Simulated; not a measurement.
# Ag4Lu, r2SCAN: a self-consistent calculation at fixed positions

Program: an electronic-structure code (development build), plane waves with its own PAW datasets. The cell is a known structure type with other elements put in, at an estimated volume, with no exact symmetry. It was generated, and needn't be a real material.

## Input

Lengths are in Å, energies in eV and positions fractional. Keys for the starting density, mixing and convergence are left out.

```yaml
crystal:
  lattice:
    - [-0.01249241, -0.02126847, 4.23265267]
    - [3.42724639, -3.34706097, 2.12336451]
    - [3.44409664, 3.35141782, -2.14340344]
  atoms:
    - { symbol: Ag, position: [0.376859, 0.804623, 0.602259] }
    - { symbol: Ag, position: [0.235231, 0.3851, 0.795733] }
    - { symbol: Ag, position: [0.592554, 0.199891, 0.401515] }
    - { symbol: Ag, position: [0.819297, 0.607514, 0.210149] }
    - { symbol: Lu, position: [0.994331, 0.0105, 0.003437] }
kpoints:
  mp_grid: { grid: [5, 4, 4], shift: [0.0, 0.5, 0.0] }
magnetization:
  spin_polarized: false
scf:
  occupations: { method: fermi_dirac }
  lower_state_search: "off"
hamiltonian:
  pseudopotentials: { kind: paw }
  xc: r2scan
basis:
  ecutwfc: 500
```

## Result

- Free energy: -45160.3538 eV per cell, -9032.0708 eV per atom (its zero depends on the PAW datasets)
- Energy extrapolated to zero smearing: -45160.3255 eV per cell
- Valence electrons: 101
- k-points at the start of the run: 40
- Spin: not polarised

Electrons near each atom are the smooth valence density's integral over a sphere (radii in Å: Ag 1.40, Lu 1.40). The spheres may overlap, only waves up to 11 Å⁻¹ are summed, and the values aren't ionic charges.

| Atom | Electrons |
|---|---|
| Ag 1 | 18.10 |
| Ag 2 | 18.11 |
| Ag 3 | 18.11 |
| Ag 4 | 18.10 |
| Lu 5 | 22.83 |

Long-wave Fourier components of the smooth valence density, as its integral over the cell times exp(-iG·r), in electrons:

| h k l | d, Å | Re | Im |
|---|---|---|---|
| 0 0 1 | 4.792 | 3.65 | -0.31 |
| 0 1 0 | 4.786 | 6.80 | -2.11 |
| 1 0 -1 | 3.613 | 1.91 | 5.62 |
| 1 1 0 | 3.594 | 5.40 | 3.66 |
| 1 1 -1 | 3.591 | 4.68 | -3.60 |
| 1 0 0 | 3.558 | 4.04 | -2.69 |
| 0 1 1 | 3.436 | 7.19 | -0.97 |
| 0 1 -1 | 3.338 | 3.79 | -1.77 |
| 1 0 -2 | 2.490 | 7.54 | 4.21 |
| 1 -1 -1 | 2.477 | 57.0 | 0.76 |
| 1 2 0 | 2.476 | 57.5 | -2.66 |
| 1 1 1 | 2.466 | 4.85 | 2.37 |
| 1 1 -2 | 2.463 | 57.3 | 0.08 |
| 1 2 -1 | 2.456 | 5.63 | -3.28 |

This state isn't known to be the ground state.
